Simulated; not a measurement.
# Ti4O8Na2, PBE: a self-consistent calculation at fixed positions

Program: an electronic-structure code (development build), plane waves with its own PAW datasets. The cell is a known structure type with other elements put in, at an estimated volume. It was generated, and needn't be a real material.

## Input

Lengths are in Å, energies in eV and positions fractional. Keys for the starting density, mixing and convergence are left out.

```yaml
crystal:
  lattice:
    - [0.0, 5.75238861, 0.0]
    - [4.13240408, -2.87619481, 4.30047089]
    - [2.56604077, 0.0, -4.30047089]
  atoms:
    - { symbol: Ti, position: [0.6153, 0.4974, 0.2698], spin: 1.0 }
    - { symbol: Ti, position: [0.1179, 0.5026, 0.2302], spin: 1.0 }
    - { symbol: Ti, position: [0.3847, 0.5026, 0.7302], spin: 1.0 }
    - { symbol: Ti, position: [0.8821, 0.4974, 0.7698], spin: 1.0 }
    - { symbol: O, position: [0.4762, 0.7044, 0.4824] }
    - { symbol: O, position: [0.7718, 0.2956, 0.0176] }
    - { symbol: O, position: [0.5238, 0.2956, 0.5176] }
    - { symbol: O, position: [0.2282, 0.7044, 0.9824] }
    - { symbol: O, position: [0.2894, 0.3228, 0.0318] }
    - { symbol: O, position: [0.9666, 0.6772, 0.4682] }
    - { symbol: O, position: [0.7106, 0.6772, 0.9682] }
    - { symbol: O, position: [0.0334, 0.3228, 0.5318] }
    - { symbol: Na, position: [0.301, 0.0, 0.75] }
    - { symbol: Na, position: [0.699, 0.0, 0.25] }
kpoints:
  mp_grid: { grid: [4, 3, 4], shift: [0.0, 0.0, 0.0] }
magnetization:
  spin_polarized: true
scf:
  occupations: { method: fermi_dirac }
hamiltonian:
  pseudopotentials: { kind: paw }
  xc: pbe
basis:
  ecutwfc: 420
```

## Result

- Free energy: -17529.0359 eV per cell, -1252.0740 eV per atom (its zero depends on the PAW datasets)
- Energy extrapolated to zero smearing: -17528.9551 eV per cell
- Valence electrons: 114
- k-points at the start of the run: 26
- Spin: collinear
- Total spin moment of the cell: about 1.6 μB

Electrons near each atom are the smooth valence density's integral over a sphere (radii in Å: Ti 1.40, O 0.95, Na 1.40). The spheres may overlap, only waves up to 11 Å⁻¹ are summed, and the values aren't ionic charges. The spin moments are the program's own, from other spheres that don't overlap.

| Atom | Electrons | Spin moment, μB |
|---|---|---|
| Ti 1 | 12.02 | 0.24 |
| Ti 2 | 12.02 | 0.24 |
| Ti 3 | 12.02 | 0.24 |
| Ti 4 | 12.02 | 0.24 |
| O 5 | 5.74 | 0.01 |
| O 6 | 5.74 | 0.01 |
| O 7 | 5.74 | 0.01 |
| O 8 | 5.74 | 0.01 |
| O 9 | 5.77 | 0.00 |
| O 10 | 5.77 | 0.00 |
| O 11 | 5.77 | 0.00 |
| O 12 | 5.77 | 0.00 |
| Na 13 | 8.39 | 0.00 |
| Na 14 | 8.39 | 0.00 |

Long-wave Fourier components of the smooth valence density, as its integral over the cell times exp(-iG·r), in electrons:

| h k l | d, Å | Re | Im |
|---|---|---|---|
| 0 1 0 | 5.752 | -40.5 | 0.00 |
| 1 0 0 | 5.145 | -6.46 | 0.00 |
| 1 -1 0 | 5.145 | -6.46 | 0.00 |
| 1 0 -1 | 3.749 | -10.6 | 0.00 |
| 1 -1 1 | 3.749 | 10.6 | 0.00 |
| 1 0 1 | 3.330 | 14.5 | 0.00 |
| 1 -1 -1 | 3.330 | -14.5 | 0.00 |
| 1 1 0 | 3.191 | -4.21 | 0.00 |
| 1 -2 0 | 3.191 | -4.21 | 0.00 |
| 1 1 -1 | 2.981 | -13.9 | 0.00 |
| 1 -2 1 | 2.981 | 13.9 | 0.00 |
| 2 -1 0 | 2.876 | -14.0 | 0.00 |
| 0 2 0 | 2.876 | 15.6 | 0.00 |
| 2 0 0 | 2.572 | -7.07 | 0.00 |

This state isn't known to be the ground state.
